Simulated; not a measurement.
# GeLuO2, PBE: a self-consistent calculation at fixed positions

Program: an electronic-structure code (development build), plane waves with its own PAW datasets. The cell is a known structure type with other elements put in, at an estimated volume. It was generated, and needn't be a real material.

## Input

Lengths are in Å, energies in eV and positions fractional. Keys for the starting density, mixing and convergence are left out.

```yaml
crystal:
  lattice:
    - [2.961763, 0.0, 0.0]
    - [-1.480882, 2.564965, 0.0]
    - [0.0, -1.709974, 5.560562]
  atoms:
    - { symbol: Ge, position: [0.0, 0.0, 0.0] }
    - { symbol: Lu, position: [0.5, 0.0, 0.5] }
    - { symbol: O, position: [0.223, 0.446, 0.669] }
    - { symbol: O, position: [0.777, 0.554, 0.331] }
kpoints:
  mp_grid: { grid: [7, 7, 3], shift: [0.0, 0.0, 0.0] }
magnetization:
  spin_polarized: false
scf:
  occupations: { method: fermi_dirac }
  lower_state_search: "off"
hamiltonian:
  pseudopotentials: { kind: paw }
  xc: pbe
basis:
  ecutwfc: 420
```

## Result

- Free energy: -20160.9551 eV per cell, -5040.2388 eV per atom (its zero depends on the PAW datasets)
- Energy extrapolated to zero smearing: -20160.9378 eV per cell
- Valence electrons: 51
- k-points at the start of the run: 44
- Spin: not polarised

Electrons near each atom are the smooth valence density's integral over a sphere (radii in Å: Ge 1.40, Lu 1.40, O 0.95). The spheres may overlap, only waves up to 11 Å⁻¹ are summed, and the values aren't ionic charges.

| Atom | Electrons |
|---|---|
| Ge 1 | 12.70 |
| Lu 2 | 24.86 |
| O 3 | 5.98 |
| O 4 | 5.98 |

Long-wave Fourier components of the smooth valence density, as its integral over the cell times exp(-iG·r), in electrons:

| h k l | d, Å | Re | Im |
|---|---|---|---|
| 0 0 1 | 5.561 | -15.2 | 0.00 |
| 0 0 2 | 2.780 | 21.4 | 0.00 |
| 1 0 0 | 2.535 | -5.54 | 0.00 |
| 1 -1 0 | 2.535 | -5.54 | 0.00 |
| 0 1 -1 | 2.535 | -5.54 | 0.00 |
| 0 1 0 | 2.452 | 16.2 | 0.00 |
| 1 0 -1 | 2.452 | 16.2 | 0.00 |
| 1 -1 1 | 2.452 | 16.2 | 0.00 |
| 1 0 1 | 2.185 | 26.9 | 0.00 |
| 0 1 -2 | 2.185 | 26.9 | 0.00 |
| 1 -1 -1 | 2.185 | 26.9 | 0.00 |
| 1 0 -2 | 2.034 | -0.63 | 0.00 |
| 1 -1 2 | 2.034 | -0.63 | 0.00 |
| 0 1 1 | 2.034 | -0.63 | 0.00 |

This state isn't known to be the ground state.
